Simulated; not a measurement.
# SiCaO4Li2, PBE: a self-consistent calculation at fixed positions

Program: an electronic-structure code (development build), plane waves with its own PAW datasets. The cell is strained, with displaced atoms. It was generated, and needn't be a real material.

## Input

Lengths are in Å, energies in eV and positions fractional. Keys for the starting density, mixing and convergence are left out.

```yaml
crystal:
  lattice:
    - [-2.511415, 2.540043, 3.250058]
    - [2.523376, -2.512843, 3.2382]
    - [2.52119, 2.522618, -3.228893]
  atoms:
    - { symbol: Si, position: [0.007653, 0.953691, 0.978297] }
    - { symbol: Ca, position: [0.567944, 0.595917, 0.055049] }
    - { symbol: O, position: [0.363767, 0.352792, 0.359255] }
    - { symbol: O, position: [0.702771, 0.073959, 0.050936] }
    - { symbol: O, position: [0.00944, 0.993529, 0.649906] }
    - { symbol: O, position: [0.039087, 0.672523, 0.006984] }
    - { symbol: Li, position: [0.76903, 0.271065, 0.524652] }
    - { symbol: Li, position: [0.225722, 0.786549, 0.486334] }
kpoints:
  mp_grid: { grid: [5, 5, 5], shift: [0.0, 0.0, 0.0] }
magnetization:
  spin_polarized: false
scf:
  occupations: { method: fermi_dirac }
  lower_state_search: "off"
hamiltonian:
  pseudopotentials: { kind: paw }
  xc: pbe
basis:
  ecutwfc: 420
```

## Result

- Free energy: -5140.5937 eV per cell, -642.5742 eV per atom (its zero depends on the PAW datasets)
- Energy extrapolated to zero smearing: -5140.5937 eV per cell
- Valence electrons: 44
- k-points at the start of the run: 63
- Spin: not polarised

Electrons near each atom are the smooth valence density's integral over a sphere (radii in Å: Si 1.40, Ca 1.40, O 0.95, Li 1.40). The spheres may overlap, only waves up to 11 Å⁻¹ are summed, and the values aren't ionic charges.

| Atom | Electrons |
|---|---|
| Si 1 | 7.07 |
| Ca 2 | 8.58 |
| O 3 | 5.70 |
| O 4 | 5.76 |
| O 5 | 5.85 |
| O 6 | 6.03 |
| Li 7 | 4.08 |
| Li 8 | 4.22 |

Long-wave Fourier components of the smooth valence density, as the integral over the cell of the density times exp(-iG·r), in electrons:

| h k l | d, Å | Re | Im |
|---|---|---|---|
| 1 0 0 | 4.008 | 1.37 | 2.26 |
| 0 1 0 | 3.990 | 0.50 | 2.58 |
| 1 0 -1 | 3.975 | -1.24 | -0.69 |
| 0 1 -1 | 3.975 | -0.73 | 1.72 |
| 0 0 1 | 3.580 | 7.02 | -3.52 |
| 1 -1 0 | 3.567 | 6.96 | -1.08 |
| 1 1 -1 | 3.244 | -6.20 | -1.41 |
| 1 -1 1 | 2.531 | -0.81 | 0.89 |
| 1 -1 -1 | 2.522 | -3.12 | 2.00 |
| 1 1 0 | 2.414 | 8.90 | 6.93 |
| 2 0 -1 | 2.404 | 3.74 | -12.5 |
| 0 2 -1 | 2.396 | 3.38 | -16.2 |
| 1 1 -2 | 2.394 | 7.68 | 8.99 |
| 1 0 1 | 2.145 | -2.47 | 11.3 |

This state isn't known to be the ground state.
